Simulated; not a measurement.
# BaNa2P2O8, r2SCAN: a self-consistent calculation at fixed positions

Program: an electronic-structure code (development build), plane waves with its own PAW datasets. The cell is a known structure type with other elements put in, at an estimated volume, with no exact symmetry. It was generated, and needn't be a real material.

## Input

Lengths are in Å, energies in eV and positions fractional. Keys for the starting density, mixing and convergence are left out.

```yaml
crystal:
  lattice:
    - [5.10406953, -0.04655045, -0.04762898]
    - [-2.59234879, 4.3431606, 0.00663172]
    - [-2.64138338, 1.43161144, 8.44058744]
  atoms:
    - { symbol: Ba, position: [0.058092, 0.009956, 0.015617] }
    - { symbol: Na, position: [0.171701, 0.820558, 0.522743] }
    - { symbol: Na, position: [0.826794, 0.16806, 0.4874] }
    - { symbol: P, position: [0.566871, 0.405354, 0.738638] }
    - { symbol: P, position: [0.45746, 0.630101, 0.279834] }
    - { symbol: O, position: [0.634524, 0.374629, 0.914117] }
    - { symbol: O, position: [0.37025, 0.648841, 0.085354] }
    - { symbol: O, position: [0.583717, 0.190215, 0.651912] }
    - { symbol: O, position: [0.832214, 0.739142, 0.656377] }
    - { symbol: O, position: [0.253207, 0.458371, 0.655776] }
    - { symbol: O, position: [0.449839, 0.887899, 0.353896] }
    - { symbol: O, position: [0.146354, 0.262711, 0.330772] }
    - { symbol: O, position: [0.750552, 0.596337, 0.335337] }
kpoints:
  mp_grid: { grid: [4, 4, 2], shift: [0.0, 0.0, 0.0] }
magnetization:
  spin_polarized: false
scf:
  occupations: { method: fermi_dirac }
  lower_state_search: "off"
hamiltonian:
  pseudopotentials: { kind: paw }
  xc: r2scan
basis:
  ecutwfc: 500
```

## Result

- Free energy: -15014.7719 eV per cell, -1154.9825 eV per atom (its zero depends on the PAW datasets)
- Energy extrapolated to zero smearing: -15014.5775 eV per cell
- Valence electrons: 86
- k-points at the start of the run: 20
- Spin: not polarised

Electrons near each atom are the smooth valence density's integral over a sphere (radii in Å: Ba 1.40, Na 1.40, P 1.39, O 0.95). The spheres may overlap, only waves up to 11 Å⁻¹ are summed, and the values aren't ionic charges.

| Atom | Electrons |
|---|---|
| Ba 1 | 7.26 |
| Na 2 | 8.75 |
| Na 3 | 8.80 |
| P 4 | 8.87 |
| P 5 | 8.06 |
| O 6 | 5.92 |
| O 7 | 5.74 |
| O 8 | 5.81 |
| O 9 | 5.69 |
| O 10 | 5.70 |
| O 11 | 5.76 |
| O 12 | 5.59 |
| O 13 | 5.88 |

Long-wave Fourier components of the smooth valence density, as its integral over the cell times exp(-iG·r), in electrons:

| h k l | d, Å | Re | Im |
|---|---|---|---|
| 0 0 1 | 8.421 | -18.9 | -0.53 |
| 1 -1 -1 | 4.372 | -1.97 | -1.37 |
| 1 0 0 | 4.281 | -3.87 | -0.04 |
| 0 1 0 | 4.263 | -2.77 | 1.03 |
| 0 0 2 | 4.211 | 7.53 | -1.92 |
| 1 -1 0 | 4.165 | 1.55 | -1.27 |
| 1 0 -1 | 4.145 | 1.59 | -2.07 |
| 0 1 1 | 4.077 | 2.06 | -3.78 |
| 1 -1 -2 | 3.647 | -12.1 | -1.07 |
| 0 1 -1 | 3.579 | -12.0 | 2.21 |
| 1 0 1 | 3.554 | -10.9 | -2.80 |
| 1 0 -2 | 3.333 | 17.3 | -0.38 |
| 1 -1 1 | 3.311 | 19.9 | -2.59 |
| 0 1 2 | 3.270 | 18.2 | 1.17 |

This state isn't known to be the ground state.
